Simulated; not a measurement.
# Ca4Al8, a composed functional: a self-consistent calculation at fixed positions

Program: an electronic-structure code (development build), plane waves with its own PAW datasets. The cell is strained, with displaced atoms. It was generated, and needn't be a real material.

## Input

Lengths are in Å, energies in eV and positions fractional. Keys for the starting density, mixing and convergence are left out.

```yaml
crystal:
  lattice:
    - [-4.057431, -0.064784, 3.951711]
    - [4.112339, -0.026813, 4.006619]
    - [0.03797, 7.716146, -0.091597]
  atoms:
    - { symbol: Ca, position: [0.979735, 0.252076, 0.141417] }
    - { symbol: Ca, position: [0.491802, 0.763683, 0.632301] }
    - { symbol: Ca, position: [0.992597, 0.762005, 0.874562] }
    - { symbol: Ca, position: [0.503439, 0.245531, 0.355154] }
    - { symbol: Al, position: [0.025834, 0.053093, 0.510176] }
    - { symbol: Al, position: [0.496155, 0.464478, 0.040776] }
    - { symbol: Al, position: [0.275962, 0.269478, 0.776322] }
    - { symbol: Al, position: [0.749399, 0.753123, 0.220272] }
    - { symbol: Al, position: [0.302594, 0.690399, 0.259964] }
    - { symbol: Al, position: [0.707195, 0.234685, 0.763639] }
    - { symbol: Al, position: [0.986853, 0.530307, 0.508299] }
    - { symbol: Al, position: [0.48029, 0.004094, 0.977578] }
kpoints:
  mp_grid: { grid: [3, 3, 3], shift: [0.0, 0.5, 0.5] }
magnetization:
  spin_polarized: false
scf:
  occupations: { method: fermi_dirac }
  lower_state_search: "off"
hamiltonian:
  pseudopotentials: { kind: paw }
  xc: { exchange: { b88: 0.63, rpw86: 0.37 }, correlation: lda }
basis:
  ecutwfc: 420
```

## Result

- Free energy: -11842.6254 eV per cell, -986.8855 eV per atom (its zero depends on the PAW datasets)
- Energy extrapolated to zero smearing: -11842.5172 eV per cell
- Valence electrons: 64
- k-points at the start of the run: 14
- Spin: not polarised

Electrons near each atom are the smooth valence density's integral over a sphere (radii in Å: Ca 1.40, Al 1.40). The spheres may overlap, only waves up to 11 Å⁻¹ are summed, and the values aren't ionic charges.

| Atom | Electrons |
|---|---|
| Ca 1 | 8.58 |
| Ca 2 | 8.56 |
| Ca 3 | 8.54 |
| Ca 4 | 8.62 |
| Al 5 | 2.04 |
| Al 6 | 2.37 |
| Al 7 | 2.26 |
| Al 8 | 2.16 |
| Al 9 | 2.21 |
| Al 10 | 2.21 |
| Al 11 | 2.04 |
| Al 12 | 2.28 |

Long-wave Fourier components of the smooth valence density, as the integral over the cell of the density times exp(-iG·r), in electrons:

| h k l | d, Å | Re | Im |
|---|---|---|---|
| 0 0 1 | 7.714 | 1.22 | -1.06 |
| 0 1 0 | 5.739 | 0.67 | -0.98 |
| 1 0 0 | 5.661 | -1.60 | 0.79 |
| 0 1 -1 | 4.627 | 16.4 | -2.29 |
| 1 0 -1 | 4.616 | 12.2 | 1.04 |
| 0 1 1 | 4.583 | -16.5 | 1.72 |
| 1 0 1 | 4.513 | 14.3 | 1.31 |
| 1 -1 0 | 4.084 | -1.10 | -0.06 |
| 1 1 0 | 3.978 | 0.49 | 0.74 |
| 0 0 2 | 3.857 | -3.77 | -0.29 |
| 1 -1 -1 | 3.624 | 0.40 | -1.38 |
| 1 -1 1 | 3.595 | 1.69 | -0.98 |
| 1 1 -1 | 3.570 | 0.70 | 2.54 |
| 1 1 1 | 3.502 | 0.29 | 0.52 |

This state isn't known to be the ground state.
